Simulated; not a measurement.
# In3Mg, PBEsol: a self-consistent calculation at fixed positions

Program: an electronic-structure code (development build), plane waves with its own PAW datasets. The cell is a crystal's, with a point defect. It was generated, and needn't be a real material.

## Input

Lengths are in Å, energies in eV and positions fractional. Keys for the starting density, mixing and convergence are left out.

```yaml
crystal:
  lattice:
    - [7.0e-06, 4.743411, 8.1e-05]
    - [4.743509, 7.0e-06, -3.9e-05]
    - [2.371811, 2.371599, -6.38733]
  atoms:
    - { symbol: In, position: [0.569367, 0.567184, 0.791115] }
    - { symbol: In, position: [0.371985, 0.388486, 0.221912] }
    - { symbol: In, position: [0.737617, 0.283239, 0.495291] }
    - { symbol: Mg, position: [0.290279, 0.750237, 0.503855] }
kpoints:
  mp_grid: { grid: [4, 4, 3], shift: [0.5, 0.5, 0.5] }
magnetization:
  spin_polarized: false
scf:
  occupations: { method: fermi_dirac }
  lower_state_search: "off"
hamiltonian:
  pseudopotentials: { kind: paw }
  xc: pbesol
basis:
  ecutwfc: 420
```

## Result

- Free energy: -18487.1007 eV per cell, -4621.7752 eV per atom (its zero depends on the PAW datasets)
- Energy extrapolated to zero smearing: -18487.0673 eV per cell
- Valence electrons: 49
- k-points at the start of the run: 24
- Spin: not polarised

Electrons near each atom are the smooth valence density's integral over a sphere (radii in Å: In 1.40, Mg 1.40). The spheres may overlap, only waves up to 11 Å⁻¹ are summed, and the values aren't ionic charges.

| Atom | Electrons |
|---|---|
| In 1 | 11.47 |
| In 2 | 11.46 |
| In 3 | 11.46 |
| Mg 4 | 8.86 |

Long-wave Fourier components of the smooth valence density, as the integral over the cell of the density times exp(-iG·r), in electrons:

| h k l | d, Å | Re | Im |
|---|---|---|---|
| 0 0 1 | 6.387 | -15.4 | -0.33 |
| 0 1 1 | 4.447 | -12.2 | 0.20 |
| 0 1 0 | 4.447 | -18.5 | -3.79 |
| 1 0 0 | 4.447 | -18.5 | -1.02 |
| 1 0 1 | 4.447 | -11.1 | -4.04 |
| 1 1 1 | 3.354 | 0.38 | 7.42 |
| 1 -1 0 | 3.354 | 1.46 | 0.28 |
| 0 0 2 | 3.194 | 0.93 | 1.28 |
| 0 1 2 | 3.169 | 7.75 | -0.06 |
| 1 0 -1 | 3.169 | 8.10 | 0.58 |
| 0 1 -1 | 3.169 | 7.33 | 1.43 |
| 1 0 2 | 3.169 | 4.53 | 1.77 |
| 1 -1 -1 | 2.970 | 16.4 | 0.50 |
| 1 1 0 | 2.970 | 19.6 | -0.96 |

This state isn't known to be the ground state.
